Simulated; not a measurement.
# Bi2C4Br2Sr2, PBE: a self-consistent calculation at fixed positions

Program: an electronic-structure code (development build), plane waves with its own PAW datasets. The cell is a known structure type with other elements put in, then strained and with its atoms displaced. It was generated, and needn't be a real material.

## Input

Lengths are in Å, energies in eV and positions fractional. Keys for the starting density, mixing and convergence are left out.

```yaml
crystal:
  lattice:
    - [5.540048, -0.017492, 0.007634]
    - [2.789471, -6.093384, 0.112104]
    - [-0.007473, 0.095346, -5.877027]
  atoms:
    - { symbol: Bi, position: [0.099371, 0.850201, 0.758994] }
    - { symbol: Bi, position: [0.942586, 0.157406, 0.26147] }
    - { symbol: C, position: [0.237966, 0.989572, 0.986785] }
    - { symbol: C, position: [0.77559, 0.988972, 0.489218] }
    - { symbol: C, position: [0.748039, 0.978136, 0.016125] }
    - { symbol: C, position: [0.222473, 0.001028, 0.513813] }
    - { symbol: Br, position: [0.760876, 0.510699, 0.766411] }
    - { symbol: Br, position: [0.221624, 0.477347, 0.270507] }
    - { symbol: Sr, position: [0.340549, 0.254119, 0.74433] }
    - { symbol: Sr, position: [0.603187, 0.817602, 0.270558] }
kpoints:
  mp_grid: { grid: [4, 3, 3], shift: [0.5, 0.0, 0.5] }
magnetization:
  spin_polarized: false
scf:
  occupations: { method: fermi_dirac, width: 0.0197 }
  lower_state_search: "off"
hamiltonian:
  pseudopotentials: { kind: paw }
  xc: pbe
basis:
  ecutwfc: 420
```

## Result

- Free energy: -38438.6550 eV per cell, -3843.8655 eV per atom (its zero depends on the PAW datasets)
- Energy extrapolated to zero smearing: -38438.6476 eV per cell
- Valence electrons: 80
- k-points at the start of the run: 18
- Spin: not polarised

Electrons near each atom are the smooth valence density's integral over a sphere (radii in Å: Bi 1.40, C 1.06, Br 1.40, Sr 1.40). The spheres may overlap, only waves up to 11 Å⁻¹ are summed, and the values aren't ionic charges.

| Atom | Electrons |
|---|---|
| Bi 1 | 13.35 |
| Bi 2 | 13.13 |
| C 3 | 3.80 |
| C 4 | 3.58 |
| C 5 | 3.47 |
| C 6 | 3.81 |
| Br 7 | 6.12 |
| Br 8 | 6.12 |
| Sr 9 | 8.18 |
| Sr 10 | 8.49 |

Long-wave Fourier components of the smooth valence density, as its integral over the cell times exp(-iG·r), in electrons:

| h k l | d, Å | Re | Im |
|---|---|---|---|
| 0 1 0 | 6.082 | 20.1 | -0.49 |
| 0 0 1 | 5.874 | -1.62 | 0.06 |
| 1 1 0 | 5.054 | 6.30 | -2.85 |
| 1 0 0 | 5.030 | 13.0 | -4.31 |
| 0 1 -1 | 4.299 | 5.37 | 3.59 |
| 0 1 1 | 4.155 | -5.92 | -1.31 |
| 1 1 -1 | 3.862 | 6.12 | -2.63 |
| 1 0 1 | 3.843 | 10.3 | 0.00 |
| 1 1 1 | 3.800 | -5.78 | 2.27 |
| 1 0 -1 | 3.799 | -10.8 | 0.19 |
| 1 2 0 | 3.282 | 7.89 | -1.27 |
| 1 -1 0 | 3.262 | 8.53 | 1.97 |
| 0 2 0 | 3.041 | 1.50 | 5.85 |
| 0 0 2 | 2.937 | -20.4 | 3.89 |

This state isn't known to be the ground state.
